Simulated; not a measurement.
# IrMn3N, HSE06: a self-consistent calculation at fixed positions

Program: an electronic-structure code (development build), plane waves with its own PAW datasets. The cell is strained, with displaced atoms. It was generated, and needn't be a real material.

## Input

Lengths are in Å, energies in eV and positions fractional. Keys for the starting density, mixing and convergence are left out.

```yaml
crystal:
  lattice:
    - [3.954069, -0.00778, -0.219766]
    - [-0.00778, 4.092718, 0.025767]
    - [-0.219766, 0.025767, 3.855484]
  atoms:
    - { symbol: Ir, position: [0.010373, 0.018977, 0.005426], spin: 1.0 }
    - { symbol: Mn, position: [0.022716, 0.476477, 0.5319], spin: 4.5 }
    - { symbol: Mn, position: [0.528968, 0.001557, 0.54188], spin: 4.5 }
    - { symbol: Mn, position: [0.49348, 0.505792, 0.038262], spin: 4.5 }
    - { symbol: "N", position: [0.484382, 0.468652, 0.507219], spin: 0.0 }
kpoints:
  mp_grid: { grid: [3, 3, 3], shift: [0, 0, 0] }
magnetization:
  spin_polarized: true
scf:
  occupations: { method: fermi_dirac }
hamiltonian:
  pseudopotentials: { kind: paw }
  xc: hse06
basis:
  ecutwfc: 420
```

## Result

The hybrid ran on the mesh above. Its free energy and density were then corrected to a 5×5×5 mesh, by adding the change that a PBE run showed between the two meshes.

- Free energy: -24015.6416 eV per cell, -4803.1283 eV per atom (its zero depends on the PAW datasets)
- Valence electrons: 67
- k-points at the start of the run: 14
- Spin: collinear
- Total spin moment of the cell: about 4.3 μB

Electrons near each atom are the smooth valence density's integral over a sphere (radii in Å: Ir 1.40, Mn 1.40, N 1.02). The spheres may overlap, only waves up to 11 Å⁻¹ are summed, and the values aren't ionic charges. The spin moments are the program's own, from other spheres that don't overlap.

| Atom | Electrons | Spin moment, μB |
|---|---|---|
| Ir 1 | 16.05 | 0.41 |
| Mn 2 | 14.88 | 3.27 |
| Mn 3 | 14.73 | 3.46 |
| Mn 4 | 14.96 | -3.12 |
| N 5 | 5.25 | -0.05 |

Long-wave Fourier components of the smooth valence density, as its integral over the cell times exp(-iG·r), in electrons:

| h k l | d, Å | Re | Im |
|---|---|---|---|
| 0 1 0 | 4.092 | -3.27 | -3.79 |
| 1 0 0 | 3.935 | -3.36 | -1.23 |
| 0 0 1 | 3.837 | -3.12 | 2.39 |
| 1 0 -1 | 2.916 | 3.20 | -2.44 |
| 1 -1 0 | 2.841 | 3.18 | 5.59 |
| 1 1 0 | 2.833 | 2.54 | 1.16 |
| 0 1 1 | 2.817 | 3.23 | 4.00 |
| 0 1 -1 | 2.782 | 2.36 | -1.15 |
| 1 0 1 | 2.605 | 1.91 | 0.35 |
| 1 -1 -1 | 2.388 | 30.7 | 3.56 |
| 1 1 -1 | 2.362 | 30.5 | 2.48 |
| 1 1 1 | 2.204 | 27.6 | -9.22 |
| 1 -1 1 | 2.191 | 26.9 | -8.15 |
| 0 2 0 | 2.046 | 30.5 | 0.97 |

This state isn't known to be the ground state.
